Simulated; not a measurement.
# K4P4Na2In2, a composed functional: a self-consistent calculation at fixed positions

Program: an electronic-structure code (development build), plane waves with its own PAW datasets. The cell is disordered. It was generated, and needn't be a real material.

## Input

Lengths are in Å, energies in eV and positions fractional. Keys for the starting density, mixing and convergence are left out.

```yaml
crystal:
  lattice:
    - [7.678136, -1.348465, 0.544154]
    - [0.256319, 6.895916, 1.721523]
    - [-0.055485, -0.85564, 6.16871]
  atoms:
    - { symbol: K, position: [0.420934, 0.238961, 0.848514] }
    - { symbol: K, position: [0.375987, 0.827164, 0.58452] }
    - { symbol: K, position: [0.755738, 0.591676, 0.567252] }
    - { symbol: K, position: [0.288624, 0.409011, 0.338727] }
    - { symbol: P, position: [0.01029, 0.909985, 0.651219] }
    - { symbol: P, position: [0.554308, 0.758461, 0.103851] }
    - { symbol: P, position: [0.601197, 0.073704, 0.222054] }
    - { symbol: P, position: [0.135713, 0.01604, 0.288138] }
    - { symbol: Na, position: [0.744109, 0.449, 0.089137] }
    - { symbol: Na, position: [0.093867, 0.722357, 0.03458] }
    - { symbol: In, position: [0.866913, 0.183975, 0.436377] }
    - { symbol: In, position: [0.905814, 0.127458, 0.929985] }
kpoints:
  mp_grid: { grid: [3, 3, 3], shift: [0.5, 0.5, 0.0] }
magnetization:
  spin_polarized: false
scf:
  occupations: { method: fermi_dirac, width: 0.1057 }
  lower_state_search: "off"
hamiltonian:
  pseudopotentials: { kind: paw }
  xc:
    exchange: { pbe: { weight: 1.0, kappa: 0.748, mu: 0.124 } }
    correlation: pbe
basis:
  ecutwfc: 420
```

## Result

- Free energy: -22981.0062 eV per cell, -1915.0839 eV per atom (its zero depends on the PAW datasets)
- Energy extrapolated to zero smearing: -22980.9449 eV per cell
- Valence electrons: 100
- k-points at the start of the run: 14
- Spin: not polarised

Electrons near each atom are the smooth valence density's integral over a sphere (radii in Å: K 1.40, P 1.39, Na 1.40, In 1.40). The spheres may overlap, only waves up to 11 Å⁻¹ are summed, and the values aren't ionic charges.

| Atom | Electrons |
|---|---|
| K 1 | 7.85 |
| K 2 | 7.91 |
| K 3 | 7.88 |
| K 4 | 7.88 |
| P 5 | 4.46 |
| P 6 | 4.22 |
| P 7 | 4.35 |
| P 8 | 4.34 |
| Na 9 | 8.40 |
| Na 10 | 8.30 |
| In 11 | 11.54 |
| In 12 | 11.42 |

Long-wave Fourier components of the smooth valence density, as its integral over the cell times exp(-iG·r), in electrons:

| h k l | d, Å | Re | Im |
|---|---|---|---|
| 1 0 0 | 7.726 | 9.69 | 10.4 |
| 0 1 0 | 7.016 | 6.33 | -9.87 |
| 0 0 1 | 6.163 | 2.37 | -6.24 |
| 1 -1 0 | 5.551 | -2.10 | 1.00 |
| 1 0 1 | 5.064 | 3.64 | 1.55 |
| 0 1 1 | 4.925 | -4.68 | 4.26 |
| 1 1 0 | 4.898 | 19.9 | -7.12 |
| 1 0 -1 | 4.604 | 2.49 | 2.62 |
| 0 1 -1 | 4.383 | 2.54 | -7.64 |
| 1 -1 -1 | 4.172 | -7.78 | -12.2 |
| 1 1 1 | 4.134 | 3.82 | 8.78 |
| 1 -1 1 | 4.079 | 3.58 | -6.17 |
| 2 0 0 | 3.863 | -4.70 | 17.3 |
| 1 1 -1 | 3.592 | 2.52 | 10.0 |

This state isn't known to be the ground state.
